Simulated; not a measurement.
# F6CdPd, LDA with spin-orbit coupling: a self-consistent calculation at fixed positions

Program: an electronic-structure code (development build), plane waves with its own PAW datasets. The cell matches entry 1537401 of the Crystallography Open Database, at 1.011 times its volume per atom.

## Input

Lengths are in Å, energies in eV and positions fractional. Keys for the starting density, mixing and convergence are left out.

```yaml
crystal:
  lattice:
    - [5.098387, 0.0, 0.0]
    - [-2.549194, 4.415334, 0.0]
    - [-2.549194, 1.471778, 4.814032]
  atoms:
    - { symbol: F, position: [0.25, 0.083, 0.751] }
    - { symbol: F, position: [0.917, 0.416, 0.751] }
    - { symbol: F, position: [0.584, 0.75, 0.751] }
    - { symbol: F, position: [0.75, 0.917, 0.249] }
    - { symbol: F, position: [0.083, 0.584, 0.249] }
    - { symbol: F, position: [0.416, 0.25, 0.249] }
    - { symbol: Cd, position: [0.5, 0.5, 0.5] }
    - { symbol: Pd, position: [0.0, 0.0, 0.0], spin: 1, spin_axis: [1.0, 0.0, 0.0] }
kpoints:
  mp_grid: { grid: [4, 4, 4], shift: [0.0, 0.0, 0.5] }
magnetization:
  noncollinear: true
  spin_orbit: true
scf:
  occupations: { method: fermi_dirac }
hamiltonian:
  pseudopotentials: { kind: paw_fr }
  xc: lda
total_charge: -1
basis:
  ecutwfc: 420
```

## Result

- Free energy: -19719.4746 eV per cell, -2464.9343 eV per atom (its zero depends on the PAW datasets)
- Energy extrapolated to zero smearing: -19719.4168 eV per cell
- Valence electrons: 81
- k-points at the start of the run: 32
- Spin: spinor wavefunctions
- Total spin moment of the cell: about (0.9, 0.0, 0.0) μB

Electrons near each atom are the smooth valence density's integral over a sphere (radii in Å: F 0.96, Cd 1.40, Pd 1.40). The spheres may overlap, only waves up to 11 Å⁻¹ are summed, and the values aren't ionic charges. The spin moments are the program's own, under a smooth weight round each atom that overlaps its neighbours', so an atom can show some of a neighbour's spin and they needn't add up to the total.

| Atom | Electrons | Spin moment (x, y, z), μB |
|---|---|---|
| F 1 | 6.67 | 0.07, 0.00, 0.00 |
| F 2 | 6.67 | 0.07, 0.00, 0.00 |
| F 3 | 6.67 | 0.07, 0.00, 0.00 |
| F 4 | 6.67 | 0.07, 0.00, 0.00 |
| F 5 | 6.67 | 0.07, 0.00, 0.00 |
| F 6 | 6.67 | 0.07, 0.00, 0.00 |
| Cd 7 | 19.16 | 0.01, 0.00, 0.00 |
| Pd 8 | 17.27 | 0.56, 0.00, 0.00 |

Long-wave Fourier components of the smooth valence density, as its integral over the cell times exp(-iG·r), in electrons:

| h k l | d, Å | Re | Im |
|---|---|---|---|
| 0 0 1 | 4.814 | -1.72 | 0.00 |
| 0 1 0 | 4.222 | -1.96 | 0.00 |
| 1 -1 -1 | 4.222 | -1.96 | 0.00 |
| 1 0 0 | 4.222 | -1.96 | 0.00 |
| 0 1 1 | 3.767 | 28.3 | 0.00 |
| 1 -1 0 | 3.767 | 28.3 | 0.00 |
| 1 0 -1 | 3.767 | 28.3 | 0.00 |
| 0 1 -1 | 2.795 | 23.6 | 0.00 |
| 1 -1 -2 | 2.795 | 23.6 | 0.00 |
| 1 0 1 | 2.795 | 23.6 | 0.00 |
| 1 -2 -1 | 2.549 | 7.15 | 0.00 |
| 1 1 0 | 2.549 | 7.15 | 0.00 |
| 2 -1 -1 | 2.549 | 7.15 | 0.00 |
| 0 1 2 | 2.417 | -2.03 | 0.00 |

This state isn't known to be the ground state.
